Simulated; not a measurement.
# F6NiSn, r2SCAN: a self-consistent calculation at fixed positions

Program: an electronic-structure code (development build), plane waves with its own PAW datasets. The cell is a known structure type with other elements put in, then strained and with its atoms displaced. It was generated, and needn't be a real material.

## Input

Lengths are in Å, energies in eV and positions fractional. Keys for the starting density, mixing and convergence are left out.

```yaml
crystal:
  lattice:
    - [5.272513, -0.012798, -0.010207]
    - [-2.64734, 4.582398, -0.007137]
    - [-2.64903, 1.51916, 4.710819]
  atoms:
    - { symbol: F, position: [0.412475, 0.962171, 0.251786] }
    - { symbol: F, position: [0.998704, 0.164396, 0.251701] }
    - { symbol: F, position: [0.818829, 0.598991, 0.252251] }
    - { symbol: F, position: [0.59105, 0.016689, 0.751917] }
    - { symbol: F, position: [0.992835, 0.793302, 0.76775] }
    - { symbol: F, position: [0.195421, 0.405194, 0.757333] }
    - { symbol: Ni, position: [0.489096, 0.514576, 0.504185] }
    - { symbol: Sn, position: [0.997953, 0.003997, 0.006456] }
kpoints:
  mp_grid: { grid: [4, 4, 4], shift: [0.0, 0.0, 0.0] }
magnetization:
  spin_polarized: false
scf:
  occupations: { method: tetrahedron }
  lower_state_search: "off"
hamiltonian:
  pseudopotentials: { kind: paw }
  xc: r2scan
basis:
  ecutwfc: 500
```

## Result

- Free energy: -16740.3222 eV per cell, -2092.5403 eV per atom (its zero depends on the PAW datasets)
- Valence electrons: 74
- k-points at the start of the run: 36
- Spin: not polarised

Electrons near each atom are the smooth valence density's integral over a sphere (radii in Å: F 0.96, Ni 1.38, Sn 1.40). The spheres may overlap, only waves up to 11 Å⁻¹ are summed, and the values aren't ionic charges.

| Atom | Electrons |
|---|---|
| F 1 | 6.70 |
| F 2 | 6.73 |
| F 3 | 6.72 |
| F 4 | 6.72 |
| F 5 | 6.66 |
| F 6 | 6.71 |
| Ni 7 | 16.46 |
| Sn 8 | 12.85 |

Long-wave Fourier components of the smooth valence density, as the integral over the cell of the density times exp(-iG·r), in electrons:

| h k l | d, Å | Re | Im |
|---|---|---|---|
| 0 0 1 | 4.710 | -4.14 | -0.06 |
| 0 1 0 | 4.360 | 2.00 | 2.79 |
| 1 -1 -1 | 4.356 | 1.07 | -1.85 |
| 1 0 0 | 4.331 | 1.67 | -0.63 |
| 1 0 -1 | 3.841 | 20.0 | 2.16 |
| 1 -1 0 | 3.841 | 20.2 | 2.94 |
| 0 1 1 | 3.831 | 21.8 | -3.28 |
| 0 1 -1 | 2.803 | 22.2 | 0.92 |
| 1 -1 -2 | 2.798 | 22.6 | 2.97 |
| 1 0 1 | 2.784 | 24.9 | -0.30 |
| 1 -2 -1 | 2.646 | 6.84 | 5.26 |
| 2 -1 -1 | 2.636 | 4.02 | 4.59 |
| 1 1 0 | 2.635 | 7.55 | 0.29 |
| 1 0 -2 | 2.408 | -10.5 | -2.17 |

This state isn't known to be the ground state. Spin polarisation was switched off, and a magnetic state may lie much lower.
